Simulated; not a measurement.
# V2N2, PBE +U: a self-consistent calculation at fixed positions

Program: an electronic-structure code (development build), plane waves with its own PAW datasets. The cell is a known structure type with other elements put in, at an estimated volume. It was generated, and needn't be a real material.

## Input

Lengths are in Å, energies in eV and positions fractional. Keys for the starting density, mixing and convergence are left out.

```yaml
crystal:
  lattice:
    - [4.22804132, 2.11402066, 2.11402066]
    - [2.11402066, 4.22804132, 2.11402066]
    - [2.11402066, 2.11402066, 4.22804132]
  atoms:
    - { symbol: V, position: [0.0, 0.0, 0.0], spin: 2.0 }
    - { symbol: V, position: [0.5, 0.5, 0.5], spin: -2.0 }
    - { symbol: "N", position: [0.25, 0.25, 0.25] }
    - { symbol: "N", position: [0.75, 0.75, 0.75] }
kpoints:
  mp_grid: { grid: [7, 7, 7], shift: [0.5, 0.5, 0.5] }
magnetization:
  spin_polarized: true
scf:
  occupations: { method: fermi_dirac }
hamiltonian:
  pseudopotentials: { kind: paw }
  xc: pbe
  hubbard:
    projectors: all-electron-ortho-atomic
    sites: [{ species: V, l: d, u_eff: 2.52 }]
basis:
  ecutwfc: 420
```

## Result

- Free energy: -6592.0169 eV per cell, -1648.0042 eV per atom (its zero depends on the PAW datasets)
- Energy extrapolated to zero smearing: -6592.0082 eV per cell
- Valence electrons: 36
- k-points at the start of the run: 44
- Spin: collinear
- Total spin moment of the cell: about 0.0 μB

Electrons near each atom are the smooth valence density's integral over a sphere (radii in Å: V 1.40, N 1.02). The spheres may overlap, only waves up to 11 Å⁻¹ are summed, and the values aren't ionic charges. The spin moments are the program's own, from other spheres that don't overlap.

| Atom | Electrons | Spin moment, μB |
|---|---|---|
| V 1 | 12.69 | 1.47 |
| V 2 | 12.69 | -1.47 |
| N 3 | 5.03 | 0.00 |
| N 4 | 5.03 | 0.00 |

Long-wave Fourier components of the smooth valence density, as its integral over the cell times exp(-iG·r), in electrons:

| h k l | d, Å | Re | Im |
|---|---|---|---|
| 0 1 1 | 2.441 | 8.40 | 0.00 |
| 1 0 1 | 2.441 | 8.40 | 0.00 |
| 1 1 0 | 2.441 | 8.40 | 0.00 |
| 2 2 2 | 2.441 | 8.53 | 0.00 |
| 1 2 1 | 2.114 | 16.8 | 0.00 |
| 1 1 2 | 2.114 | 16.8 | 0.00 |
| 2 1 1 | 2.114 | 16.8 | 0.00 |
| 0 1 -1 | 1.495 | 9.30 | 0.00 |
| 1 0 -1 | 1.495 | 9.30 | 0.00 |
| 1 -1 0 | 1.495 | 9.30 | 0.00 |
| 2 3 3 | 1.495 | 9.69 | 0.00 |
| 3 2 3 | 1.495 | 9.69 | 0.00 |
| 3 3 2 | 1.495 | 9.69 | 0.00 |
| 0 2 0 | 1.275 | 3.95 | 0.00 |

This state isn't known to be the ground state.
